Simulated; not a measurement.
# Se8Cu4Sm4, PBE: a self-consistent calculation at fixed positions

Program: an electronic-structure code (development build), plane waves with its own PAW datasets. The cell matches entry 1532583 of the Crystallography Open Database, at 1.048 times its volume per atom.

## Input

Lengths are in Å, energies in eV and positions fractional. Keys for the starting density, mixing and convergence are left out.

```yaml
crystal:
  lattice:
    - [6.77072845, 0.0, 0.0]
    - [0.0, 7.49904775, 0.0]
    - [-0.88982944, 0.0, 7.12873243]
  atoms:
    - { symbol: Se, position: [0.0984, 0.38962, 0.2814], spin: 0.0 }
    - { symbol: Se, position: [0.9016, 0.88962, 0.2186], spin: 0.0 }
    - { symbol: Se, position: [0.9016, 0.61038, 0.7186], spin: 0.0 }
    - { symbol: Se, position: [0.0984, 0.11038, 0.7814], spin: 0.0 }
    - { symbol: Cu, position: [0.0755, 0.6604, 0.0504], spin: 1.0 }
    - { symbol: Cu, position: [0.9245, 0.1604, 0.4496], spin: 1.0 }
    - { symbol: Cu, position: [0.9245, 0.3396, 0.9496], spin: 1.0 }
    - { symbol: Cu, position: [0.0755, 0.8396, 0.5504], spin: 1.0 }
    - { symbol: Sm, position: [0.30583, 0.04681, 0.19861], spin: -5.0 }
    - { symbol: Sm, position: [0.69417, 0.54681, 0.30139], spin: -5.0 }
    - { symbol: Sm, position: [0.69417, 0.95319, 0.80139], spin: -5.0 }
    - { symbol: Sm, position: [0.30583, 0.45319, 0.69861], spin: -5.0 }
    - { symbol: Se, position: [0.5768, 0.27476, 0.9992], spin: 0.0 }
    - { symbol: Se, position: [0.4232, 0.77476, 0.5008], spin: 0.0 }
    - { symbol: Se, position: [0.4232, 0.72524, 0.0008], spin: 0.0 }
    - { symbol: Se, position: [0.5768, 0.22524, 0.4992], spin: 0.0 }
kpoints:
  mp_grid: { grid: [3, 3, 3], shift: [0.5, 0.0, 0.5] }
magnetization:
  spin_polarized: true
scf:
  occupations: { method: fermi_dirac, width: 0.0952 }
  lower_state_search: "off"
hamiltonian:
  pseudopotentials: { kind: paw }
  xc: pbe
basis:
  ecutwfc: 420
```

## Result

- Free energy: -103249.8875 eV per cell, -6453.1180 eV per atom (its zero depends on the PAW datasets)
- Energy extrapolated to zero smearing: -103249.4652 eV per cell
- Valence electrons: 268
- k-points at the start of the run: 10
- Spin: collinear

Electrons near each atom are the smooth valence density's integral over a sphere (radii in Å: Se 1.40, Cu 1.40, Sm 1.40). The spheres may overlap, only waves up to 11 Å⁻¹ are summed, and the values aren't ionic charges. The spin moments are the program's own, from other spheres that don't overlap.

| Atom | Electrons | Spin moment, μB |
|---|---|---|
| Se 1 | 15.10 | 0.08 |
| Se 2 | 15.10 | 0.08 |
| Se 3 | 15.10 | 0.08 |
| Se 4 | 15.10 | 0.08 |
| Cu 5 | 18.49 | 0.08 |
| Cu 6 | 18.49 | 0.08 |
| Cu 7 | 18.49 | 0.08 |
| Cu 8 | 18.49 | 0.08 |
| Sm 9 | 13.66 | -5.39 |
| Sm 10 | 13.66 | -5.39 |
| Sm 11 | 13.66 | -5.39 |
| Sm 12 | 13.66 | -5.39 |
| Se 13 | 15.12 | 0.11 |
| Se 14 | 15.12 | 0.11 |
| Se 15 | 15.12 | 0.11 |
| Se 16 | 15.12 | 0.11 |

Long-wave Fourier components of the smooth valence density, as its integral over the cell times exp(-iG·r), in electrons:

| h k l | d, Å | Re | Im |
|---|---|---|---|
| 1 0 0 | 6.719 | 40.4 | 0.00 |
| 0 1 1 | 5.167 | -19.9 | 0.00 |
| 0 1 -1 | 5.167 | -19.9 | 0.00 |
| 1 1 0 | 5.004 | 17.9 | 0.00 |
| 1 -1 0 | 5.004 | -17.9 | 0.00 |
| 1 1 -1 | 4.286 | -9.92 | 0.00 |
| 1 -1 -1 | 4.286 | -9.92 | 0.00 |
| 1 1 1 | 3.929 | -30.1 | 0.00 |
| 1 -1 1 | 3.929 | -30.1 | 0.00 |
| 0 2 0 | 3.749 | -30.8 | 0.00 |
| 0 0 2 | 3.564 | 21.8 | 0.00 |
| 2 0 0 | 3.359 | 48.2 | 0.00 |
| 1 0 -2 | 3.324 | 5.55 | 0.00 |
| 0 2 1 | 3.318 | 7.57 | 0.00 |

This state isn't known to be the ground state. An open f shell has many self-consistent states, and a run often ends in a higher one.
